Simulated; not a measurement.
# Li2Er2O4, PBE: a self-consistent calculation at fixed positions

Program: an electronic-structure code (development build), plane waves with its own PAW datasets. The cell is a known structure type with other elements put in, at an estimated volume. It was generated, and needn't be a real material.

## Input

Lengths are in Å, energies in eV and positions fractional. Keys for the starting density, mixing and convergence are left out.

```yaml
crystal:
  lattice:
    - [0.0, 5.49007782, 0.0]
    - [-3.16970176, 3.66004824, 5.18089989]
    - [0.0, 3.66004824, 5.18089989]
  atoms:
    - { symbol: Li, position: [0.0, 0.0, 0.5] }
    - { symbol: Li, position: [0.5, 0.5, 0.0] }
    - { symbol: Er, position: [0.0, 0.0, 0.0] }
    - { symbol: Er, position: [0.5, 0.5, 0.5] }
    - { symbol: O, position: [0.472, 0.0, 0.792] }
    - { symbol: O, position: [0.972, 0.5, 0.292] }
    - { symbol: O, position: [0.028, 0.5, 0.708] }
    - { symbol: O, position: [0.528, 0.0, 0.208] }
kpoints:
  mp_grid: { grid: [4, 6, 7], shift: [0.0, 0.0, 0.0] }
magnetization:
  spin_polarized: true
scf:
  occupations: { method: fermi_dirac }
hamiltonian:
  pseudopotentials: { kind: paw }
  xc: pbe
basis:
  ecutwfc: 420
```

## Result

- Free energy: -26863.5406 eV per cell, -3357.9426 eV per atom (its zero depends on the PAW datasets)
- Energy extrapolated to zero smearing: -26863.5237 eV per cell
- Valence electrons: 74
- k-points at the start of the run: 86 (the crystal's symmetry wasn't imposed)
- Spin: collinear
- Total spin moment of the cell: about 6.0 μB

Electrons near each atom are the smooth valence density's integral over a sphere (radii in Å: Li 1.40, Er 1.40, O 0.95). The spheres may overlap, only waves up to 11 Å⁻¹ are summed, and the values aren't ionic charges. The spin moments are the program's own, from other spheres that don't overlap.

| Atom | Electrons | Spin moment, μB |
|---|---|---|
| Li 1 | 2.69 | 0.00 |
| Li 2 | 2.69 | 0.00 |
| Er 3 | 20.70 | 2.85 |
| Er 4 | 20.70 | 2.86 |
| O 5 | 5.79 | 0.04 |
| O 6 | 5.79 | 0.04 |
| O 7 | 5.79 | 0.04 |
| O 8 | 5.79 | 0.04 |

Long-wave Fourier components of the smooth valence density, as its integral over the cell times exp(-iG·r), in electrons:

| h k l | d, Å | Re | Im |
|---|---|---|---|
| 0 1 1 | 5.181 | 38.2 | 0.00 |
| 1 0 1 | 2.703 | 21.9 | 0.00 |
| 1 2 1 | 2.703 | 21.9 | 0.00 |
| 2 1 1 | 2.703 | 21.9 | 0.00 |
| 0 2 2 | 2.590 | 15.4 | 0.00 |
| 1 -1 0 | 2.588 | 13.3 | 0.00 |
| 1 1 0 | 2.588 | 13.3 | 0.00 |
| 2 2 2 | 2.588 | 13.3 | 0.00 |
| 1 1 2 | 2.242 | 39.4 | 0.00 |
| 1 3 2 | 2.242 | 39.4 | 0.00 |
| 2 0 0 | 2.242 | 39.4 | 0.00 |
| 1 0 -1 | 2.058 | 12.5 | 0.00 |
| 1 -2 -1 | 2.058 | 12.5 | 0.00 |
| 2 3 3 | 2.058 | 12.5 | 0.00 |

This state isn't known to be the ground state. An open f shell has many self-consistent states, and a run often ends in a higher one.
